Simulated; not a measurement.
# Pb4Pd2, a composed functional: a self-consistent calculation at fixed positions

Program: an electronic-structure code (development build), plane waves with its own PAW datasets. The cell matches entry 1523055 of the Crystallography Open Database, at 0.989 times its volume per atom.

## Input

Lengths are in Å, energies in eV and positions fractional. Keys for the starting density, mixing and convergence are left out.

```yaml
crystal:
  lattice:
    - [-3.41222108, 3.41222108, 2.90604257]
    - [3.41222108, -3.41222108, 2.90604257]
    - [3.41222108, 3.41222108, -2.90604257]
  atoms:
    - { symbol: Pb, position: [0.658, 0.158, 0.816] }
    - { symbol: Pb, position: [0.158, 0.342, 0.5] }
    - { symbol: Pb, position: [0.342, 0.842, 0.184] }
    - { symbol: Pb, position: [0.842, 0.658, 0.5] }
    - { symbol: Pd, position: [0.25, 0.25, 0.0], spin: 1.0 }
    - { symbol: Pd, position: [0.75, 0.75, 0.0], spin: -1.0 }
kpoints:
  mp_grid: { grid: [2, 2, 2], shift: [0, 0, 0] }
magnetization:
  spin_polarized: true
scf:
  occupations: { method: fermi_dirac }
hamiltonian:
  pseudopotentials: { kind: paw }
  xc:
    exchange: pbe
    correlation: pbe
    exx: { coeff: 0.32, omega: 0.217 }
basis:
  ecutwfc: 420
```

## Result

The hybrid ran on the mesh above. Its free energy and density were then corrected to a 4×4×4 mesh, by adding the change that a PBE run showed between the two meshes.

- Free energy: -61598.2002 eV per cell, -10266.3667 eV per atom (its zero depends on the PAW datasets)
- Valence electrons: 92
- k-points at the start of the run: 4
- Spin: collinear
- Total spin moment of the cell: about -0.9 μB

Electrons near each atom are the smooth valence density's integral over a sphere (radii in Å: Pb 1.40, Pd 1.40). The spheres may overlap, only waves up to 11 Å⁻¹ are summed, and the values aren't ionic charges. The spin moments are the program's own, from other spheres that don't overlap.

| Atom | Electrons | Spin moment, μB |
|---|---|---|
| Pb 1 | 12.02 | -0.06 |
| Pb 2 | 12.02 | -0.06 |
| Pb 3 | 12.02 | -0.06 |
| Pb 4 | 12.02 | -0.06 |
| Pd 5 | 17.35 | -0.14 |
| Pd 6 | 17.35 | -0.14 |

Long-wave Fourier components of the smooth valence density, as its integral over the cell times exp(-iG·r), in electrons:

| h k l | d, Å | Re | Im |
|---|---|---|---|
| 0 0 1 | 4.826 | 17.5 | 0.00 |
| 1 -1 0 | 4.826 | 17.5 | 0.00 |
| 1 -1 1 | 3.412 | 12.1 | 0.00 |
| 1 -1 -1 | 3.412 | 12.1 | 0.00 |
| 1 1 -1 | 2.906 | 6.14 | 0.00 |
| 2 -1 -1 | 2.702 | -20.4 | 0.00 |
| 0 1 1 | 2.702 | 20.4 | 0.00 |
| 0 1 -2 | 2.702 | -20.4 | 0.00 |
| 1 0 1 | 2.702 | -20.4 | 0.00 |
| 1 0 -2 | 2.702 | 20.4 | 0.00 |
| 1 -2 0 | 2.702 | -20.4 | 0.00 |
| 1 -2 1 | 2.702 | 20.4 | 0.00 |
| 2 -1 0 | 2.702 | 20.4 | 0.00 |
| 2 0 -1 | 2.490 | -26.9 | 0.00 |

This state isn't known to be the ground state.
